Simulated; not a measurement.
# La2C2N4Br2, ωPBEh: a self-consistent calculation at fixed positions

Program: an electronic-structure code (development build), plane waves with its own PAW datasets. The cell is a known structure type with other elements put in, then strained and with its atoms displaced. It was generated, and needn't be a real material.

## Input

Lengths are in Å, energies in eV and positions fractional. Keys for the starting density, mixing and convergence are left out.

```yaml
crystal:
  lattice:
    - [5.491212, -0.050017, -0.016812]
    - [-0.037819, 4.085541, 0.045734]
    - [-1.473062, 0.09731, 7.466097]
  atoms:
    - { symbol: La, position: [0.824793, 0.239663, 0.262424] }
    - { symbol: La, position: [0.169674, 0.745245, 0.740981] }
    - { symbol: C, position: [0.642058, 0.259649, 0.64182] }
    - { symbol: C, position: [0.349, 0.745193, 0.364504] }
    - { symbol: "N", position: [0.571808, 0.764368, 0.348068] }
    - { symbol: "N", position: [0.437504, 0.255036, 0.653044] }
    - { symbol: Br, position: [0.740818, 0.746215, 0.958105] }
    - { symbol: Br, position: [0.261912, 0.236677, 0.040483] }
    - { symbol: "N", position: [0.116255, 0.750067, 0.382702] }
    - { symbol: "N", position: [0.876378, 0.234429, 0.62605] }
kpoints:
  mp_grid: { grid: [2, 3, 2], shift: [0, 0, 0] }
magnetization:
  spin_polarized: false
scf:
  occupations: { method: cold, width: 0.0775 }
hamiltonian:
  pseudopotentials: { kind: paw }
  xc: wpbeh
basis:
  ecutwfc: 420
```

## Result

The hybrid ran on the mesh above. Its free energy and density were then corrected to a 4×5×3 mesh, by adding the change that a PBE run showed between the two meshes.

- Free energy: -20118.5908 eV per cell, -2011.8591 eV per atom (its zero depends on the PAW datasets)
- Valence electrons: 64
- k-points at the start of the run: 8
- Spin: not polarised

Electrons near each atom are the smooth valence density's integral over a sphere (radii in Å: La 1.40, C 1.06, N 1.02, Br 1.40). The spheres may overlap, only waves up to 11 Å⁻¹ are summed, and the values aren't ionic charges.

| Atom | Electrons |
|---|---|
| La 1 | 8.05 |
| La 2 | 8.04 |
| C 3 | 5.26 |
| C 4 | 4.86 |
| N 5 | 5.27 |
| N 6 | 5.52 |
| Br 7 | 6.21 |
| Br 8 | 6.21 |
| N 9 | 5.20 |
| N 10 | 5.20 |

Long-wave Fourier components of the smooth valence density, as its integral over the cell times exp(-iG·r), in electrons:

| h k l | d, Å | Re | Im |
|---|---|---|---|
| 0 0 1 | 7.460 | -6.39 | 0.38 |
| 1 0 0 | 5.384 | 0.89 | 0.45 |
| 1 0 -1 | 4.840 | -3.57 | -0.21 |
| 0 1 0 | 4.084 | 0.88 | -0.01 |
| 1 0 1 | 4.008 | 4.80 | -0.13 |
| 0 0 2 | 3.730 | -6.94 | 0.27 |
| 0 1 1 | 3.617 | 3.51 | -0.89 |
| 0 1 -1 | 3.549 | -3.75 | 0.65 |
| 1 0 -2 | 3.394 | -3.10 | -0.91 |
| 1 -1 0 | 3.276 | -6.77 | -0.12 |
| 1 1 0 | 3.233 | 7.16 | 0.96 |
| 1 -1 -1 | 3.163 | 2.77 | -0.58 |
| 1 1 -1 | 3.081 | -3.12 | -1.36 |
| 1 1 1 | 2.863 | -16.1 | -0.14 |

This state isn't known to be the ground state.
